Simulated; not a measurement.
# Bi2O4Br2Sr2, PBE: a self-consistent calculation at fixed positions

Program: an electronic-structure code (development build), plane waves with its own PAW datasets. The cell is strained, with displaced atoms. It was generated, and needn't be a real material.

## Input

Lengths are in Å, energies in eV and positions fractional. Keys for the starting density, mixing and convergence are left out.

```yaml
crystal:
  lattice:
    - [5.593997, -0.21688, -0.033188]
    - [3.038121, -6.57247, 0.078584]
    - [0.032489, 0.083804, -5.756575]
  atoms:
    - { symbol: Bi, position: [0.100033, 0.838739, 0.77581] }
    - { symbol: Bi, position: [0.939067, 0.14144, 0.227233] }
    - { symbol: O, position: [0.234574, 0.958265, 0.036034] }
    - { symbol: O, position: [0.757816, 0.023305, 0.479945] }
    - { symbol: O, position: [0.726423, 0.018276, 0.021925] }
    - { symbol: O, position: [0.249258, 0.986349, 0.473092] }
    - { symbol: Br, position: [0.743695, 0.503546, 0.757493] }
    - { symbol: Br, position: [0.257118, 0.466969, 0.252221] }
    - { symbol: Sr, position: [0.358876, 0.199258, 0.75725] }
    - { symbol: Sr, position: [0.616595, 0.814774, 0.239519] }
kpoints:
  mp_grid: { grid: [4, 3, 3], shift: [0.0, 0.0, 0.5] }
magnetization:
  spin_polarized: false
scf:
  occupations: { method: fermi_dirac }
  lower_state_search: "off"
hamiltonian:
  pseudopotentials: { kind: paw }
  xc: pbe
basis:
  ecutwfc: 420
```

## Result

- Free energy: -39724.3988 eV per cell, -3972.4399 eV per atom (its zero depends on the PAW datasets)
- Energy extrapolated to zero smearing: -39724.3988 eV per cell
- Valence electrons: 88
- k-points at the start of the run: 19
- Spin: not polarised

Electrons near each atom are the smooth valence density's integral over a sphere (radii in Å: Bi 1.40, O 0.95, Br 1.40, Sr 1.40). The spheres may overlap, only waves up to 11 Å⁻¹ are summed, and the values aren't ionic charges.

| Atom | Electrons |
|---|---|
| Bi 1 | 12.76 |
| Bi 2 | 13.24 |
| O 3 | 5.91 |
| O 4 | 5.64 |
| O 5 | 5.72 |
| O 6 | 5.69 |
| Br 7 | 6.09 |
| Br 8 | 6.09 |
| Sr 9 | 8.07 |
| Sr 10 | 8.31 |

Long-wave Fourier components of the smooth valence density, as the integral over the cell of the density times exp(-iG·r), in electrons:

| h k l | d, Å | Re | Im |
|---|---|---|---|
| 0 1 0 | 6.448 | 31.4 | 0.03 |
| 0 0 1 | 5.754 | 4.49 | -3.93 |
| 1 1 0 | 5.271 | 9.96 | -1.46 |
| 1 0 0 | 4.986 | 9.42 | -3.03 |
| 0 1 -1 | 4.359 | 7.22 | 6.60 |
| 0 1 1 | 4.231 | -3.99 | -3.63 |
| 1 1 1 | 3.887 | -3.12 | 0.57 |
| 1 1 -1 | 3.886 | 7.48 | -0.46 |
| 1 0 1 | 3.813 | 10.4 | -0.53 |
| 1 0 -1 | 3.725 | -7.29 | 0.49 |
| 1 2 0 | 3.538 | 10.5 | 0.95 |
| 1 -1 0 | 3.287 | 4.20 | 0.10 |
| 0 2 0 | 3.224 | 11.0 | 1.93 |
| 1 2 -1 | 3.036 | 32.3 | 3.19 |

This state isn't known to be the ground state.
